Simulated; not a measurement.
# Nd4O4I4, PBE: a self-consistent calculation at fixed positions

Program: an electronic-structure code (development build), plane waves with its own PAW datasets. The cell is a known structure type with other elements put in, at an estimated volume. It was generated, and needn't be a real material.

## Input

Lengths are in Å, energies in eV and positions fractional. Keys for the starting density, mixing and convergence are left out.

```yaml
crystal:
  lattice:
    - [4.1190006, 0.0, 0.0]
    - [0.0, 8.2380012, 0.0]
    - [0.0, 0.0, 9.23599696]
  atoms:
    - { symbol: Nd, position: [0.0, 0.25, 0.131] }
    - { symbol: Nd, position: [0.0, 0.75, 0.131] }
    - { symbol: Nd, position: [0.5, 0.0, 0.869] }
    - { symbol: Nd, position: [0.5, 0.5, 0.869] }
    - { symbol: O, position: [0.0, 0.0, 0.0] }
    - { symbol: O, position: [0.0, 0.5, 0.0] }
    - { symbol: O, position: [0.5, 0.25, 0.0] }
    - { symbol: O, position: [0.5, 0.75, 0.0] }
    - { symbol: I, position: [0.0, 0.25, 0.672] }
    - { symbol: I, position: [0.0, 0.75, 0.672] }
    - { symbol: I, position: [0.5, 0.0, 0.328] }
    - { symbol: I, position: [0.5, 0.5, 0.328] }
kpoints:
  mp_grid: { grid: [5, 3, 2], shift: [0.5, 0.0, 0.0] }
magnetization:
  spin_polarized: true
scf:
  occupations: { method: gaussian, width: 0.0489 }
hamiltonian:
  pseudopotentials: { kind: paw }
  xc: pbe
basis:
  ecutwfc: 420
```

## Result

- Free energy: -61666.7669 eV per cell, -5138.8972 eV per atom (its zero depends on the PAW datasets)
- Energy extrapolated to zero smearing: -61666.7669 eV per cell
- Valence electrons: 148
- k-points at the start of the run: 16 (the crystal's symmetry wasn't imposed)
- Spin: collinear
- Total spin moment of the cell: about 12.0 μB

Electrons near each atom are the smooth valence density's integral over a sphere (radii in Å: Nd 1.40, O 0.95, I 1.40). The spheres may overlap, only waves up to 11 Å⁻¹ are summed, and the values aren't ionic charges. The spin moments are the program's own, from other spheres that don't overlap.

| Atom | Electrons | Spin moment, μB |
|---|---|---|
| Nd 1 | 11.49 | 2.92 |
| Nd 2 | 11.49 | 2.92 |
| Nd 3 | 11.49 | 2.92 |
| Nd 4 | 11.49 | 2.92 |
| O 5 | 5.66 | -0.06 |
| O 6 | 5.66 | -0.06 |
| O 7 | 5.66 | -0.06 |
| O 8 | 5.66 | -0.06 |
| I 9 | 15.12 | -0.03 |
| I 10 | 15.12 | -0.03 |
| I 11 | 15.12 | -0.03 |
| I 12 | 15.12 | -0.03 |

Long-wave Fourier components of the smooth valence density, as its integral over the cell times exp(-iG·r), in electrons:

| h k l | d, Å | Re | Im |
|---|---|---|---|
| 0 0 1 | 9.236 | 27.8 | 0.00 |
| 0 0 2 | 4.618 | -10.8 | 0.00 |
| 0 2 1 | 3.762 | 0.00 | -18.2 |
| 0 2 -1 | 3.762 | 0.00 | 18.2 |
| 1 0 1 | 3.762 | 0.00 | 18.2 |
| 1 0 -1 | 3.762 | 0.00 | -18.2 |
| 0 0 3 | 3.079 | 38.2 | 0.00 |
| 0 2 2 | 3.074 | 0.00 | 61.3 |
| 0 2 -2 | 3.074 | 0.00 | -61.3 |
| 1 0 2 | 3.074 | 0.00 | -61.3 |
| 1 0 -2 | 3.074 | 0.00 | 61.3 |
| 1 2 0 | 2.913 | -46.7 | 0.00 |
| 1 -2 0 | 2.913 | -46.7 | 0.00 |
| 1 2 1 | 2.778 | 18.8 | 0.00 |

This state isn't known to be the ground state. An open f shell has many self-consistent states, and a run often ends in a higher one.
